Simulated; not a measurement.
# O6Tl5F2C2, PBE: a self-consistent calculation at fixed positions

Program: an electronic-structure code (development build), plane waves with its own PAW datasets. The cell is a crystal's, with a point defect. It was generated, and needn't be a real material.

## Input

Lengths are in Å, energies in eV and positions fractional. Keys for the starting density, mixing and convergence are left out.

```yaml
crystal:
  lattice:
    - [3.673351, 6.465907, -0.121148]
    - [-3.697667, 6.539319, 0.004685]
    - [-0.101688, -0.054277, 6.110632]
  atoms:
    - { symbol: O, position: [0.675569, 0.513927, 0.251063] }
    - { symbol: O, position: [0.329946, 0.482203, 0.753524] }
    - { symbol: O, position: [0.80169, 0.184724, 0.23937] }
    - { symbol: O, position: [0.178885, 0.818558, 0.771553] }
    - { symbol: O, position: [0.012408, 0.291555, 0.251091] }
    - { symbol: O, position: [0.996499, 0.683694, 0.771771] }
    - { symbol: Tl, position: [0.259435, 0.914554, 0.273645] }
    - { symbol: Tl, position: [0.732405, 0.102882, 0.768543] }
    - { symbol: Tl, position: [0.134609, 0.252438, 0.760745] }
    - { symbol: F, position: [0.499081, 0.025519, 0.00227] }
    - { symbol: F, position: [0.481039, 0.000372, 0.496552] }
    - { symbol: C, position: [0.818051, 0.317799, 0.244507] }
    - { symbol: C, position: [0.173076, 0.684246, 0.718502] }
    - { symbol: Tl, position: [0.4102, 0.346304, 0.272394] }
    - { symbol: Tl, position: [0.587495, 0.65758, 0.738315] }
kpoints:
  mp_grid: { grid: [3, 3, 3], shift: [0.5, 0.0, 0.0] }
magnetization:
  spin_polarized: false
scf:
  occupations: { method: fermi_dirac, width: 0.0153 }
  lower_state_search: "off"
hamiltonian:
  pseudopotentials: { kind: paw }
  xc: pbe
basis:
  ecutwfc: 420
```

## Result

- Free energy: -62736.9445 eV per cell, -4182.4630 eV per atom (its zero depends on the PAW datasets)
- Energy extrapolated to zero smearing: -62736.9409 eV per cell
- Valence electrons: 123
- k-points at the start of the run: 14
- Spin: not polarised

Electrons near each atom are the smooth valence density's integral over a sphere (radii in Å: O 0.95, Tl 1.40, F 0.96, C 1.06). The spheres may overlap, only waves up to 11 Å⁻¹ are summed, and the values aren't ionic charges.

| Atom | Electrons |
|---|---|
| O 1 | 5.84 |
| O 2 | 5.77 |
| O 3 | 6.33 |
| O 4 | 6.28 |
| O 5 | 5.79 |
| O 6 | 5.75 |
| Tl 7 | 11.14 |
| Tl 8 | 11.11 |
| Tl 9 | 11.11 |
| F 10 | 6.62 |
| F 11 | 6.63 |
| C 12 | 6.82 |
| C 13 | 6.45 |
| Tl 14 | 11.14 |
| Tl 15 | 11.12 |

Long-wave Fourier components of the smooth valence density, as its integral over the cell times exp(-iG·r), in electrons:

| h k l | d, Å | Re | Im |
|---|---|---|---|
| 1 1 0 | 6.501 | 5.21 | -6.80 |
| 0 1 0 | 6.444 | 5.85 | -13.3 |
| 1 0 0 | 6.377 | -13.4 | -9.02 |
| 0 0 1 | 6.107 | -0.48 | 10.4 |
| 1 0 -1 | 4.497 | 0.78 | -3.19 |
| 1 1 -1 | 4.492 | 14.9 | 10.3 |
| 0 1 1 | 4.479 | -18.3 | -3.39 |
| 1 1 1 | 4.411 | -15.0 | -3.73 |
| 0 1 -1 | 4.388 | 20.1 | -0.70 |
| 1 0 1 | 4.329 | 5.14 | 9.43 |
| 1 2 0 | 3.756 | 0.77 | 5.22 |
| 2 1 0 | 3.716 | 6.98 | 1.97 |
| 1 -1 0 | 3.684 | -9.90 | 2.85 |
| 2 2 0 | 3.251 | -15.3 | 7.86 |

This state isn't known to be the ground state.
